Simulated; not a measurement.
# Be2O2, r2SCAN: a self-consistent calculation at fixed positions

Program: an electronic-structure code (development build), plane waves with its own PAW datasets. The cell matches entry 9014267 of the Crystallography Open Database, at 0.989 times its volume per atom.

## Input

Lengths are in Å, energies in eV and positions fractional. Keys for the starting density, mixing and convergence are left out.

```yaml
crystal:
  lattice:
    - [2.66801076, 0.0, 0.0]
    - [-1.33400538, 2.31056547, 0.0]
    - [0.0, 0.0, 4.3298379]
  atoms:
    - { symbol: Be, position: [0.33333, 0.66667, 0.0] }
    - { symbol: Be, position: [0.66666, 0.33333, 0.5] }
    - { symbol: O, position: [0.33333, 0.66667, 0.3781] }
    - { symbol: O, position: [0.66666, 0.33333, 0.8781] }
kpoints:
  mp_grid: { grid: [8, 8, 4], shift: [0.0, 0.0, 0.5] }
magnetization:
  spin_polarized: false
scf:
  occupations: { method: gaussian, width: 0.2251 }
  lower_state_search: "off"
hamiltonian:
  pseudopotentials: { kind: paw }
  xc: r2scan
basis:
  ecutwfc: 500
```

## Result

- Free energy: -1330.5383 eV per cell, -332.6346 eV per atom (its zero depends on the PAW datasets)
- Energy extrapolated to zero smearing: -1330.5383 eV per cell
- Valence electrons: 16
- k-points at the start of the run: 20
- Spin: not polarised

Electrons near each atom are the smooth valence density's integral over a sphere (radii in Å: Be 1.31, O 0.95). The spheres may overlap, only waves up to 11 Å⁻¹ are summed, and the values aren't ionic charges.

| Atom | Electrons |
|---|---|
| Be 1 | 4.68 |
| Be 2 | 4.68 |
| O 3 | 6.00 |
| O 4 | 6.00 |

Long-wave Fourier components of the smooth valence density, as its integral over the cell times exp(-iG·r), in electrons:

| h k l | d, Å | Re | Im |
|---|---|---|---|
| 0 1 0 | 2.311 | -3.96 | 0.00 |
| 1 0 0 | 2.311 | -3.96 | 0.00 |
| 1 -1 0 | 2.311 | -3.96 | 0.00 |
| 0 0 2 | 2.165 | 0.61 | 6.93 |
| 0 1 1 | 2.038 | 3.85 | -3.79 |
| 0 1 -1 | 2.038 | -3.85 | -3.79 |
| 1 0 1 | 2.038 | -3.85 | 3.79 |
| 1 0 -1 | 2.038 | 3.85 | 3.79 |
| 1 -1 1 | 2.038 | 3.85 | -3.79 |
| 1 -1 -1 | 2.038 | -3.85 | -3.79 |
| 0 1 2 | 1.580 | -0.08 | -2.04 |
| 0 1 -2 | 1.580 | -0.08 | 2.04 |
| 1 0 2 | 1.580 | -0.08 | -2.04 |
| 1 0 -2 | 1.580 | -0.08 | 2.04 |

This state isn't known to be the ground state.
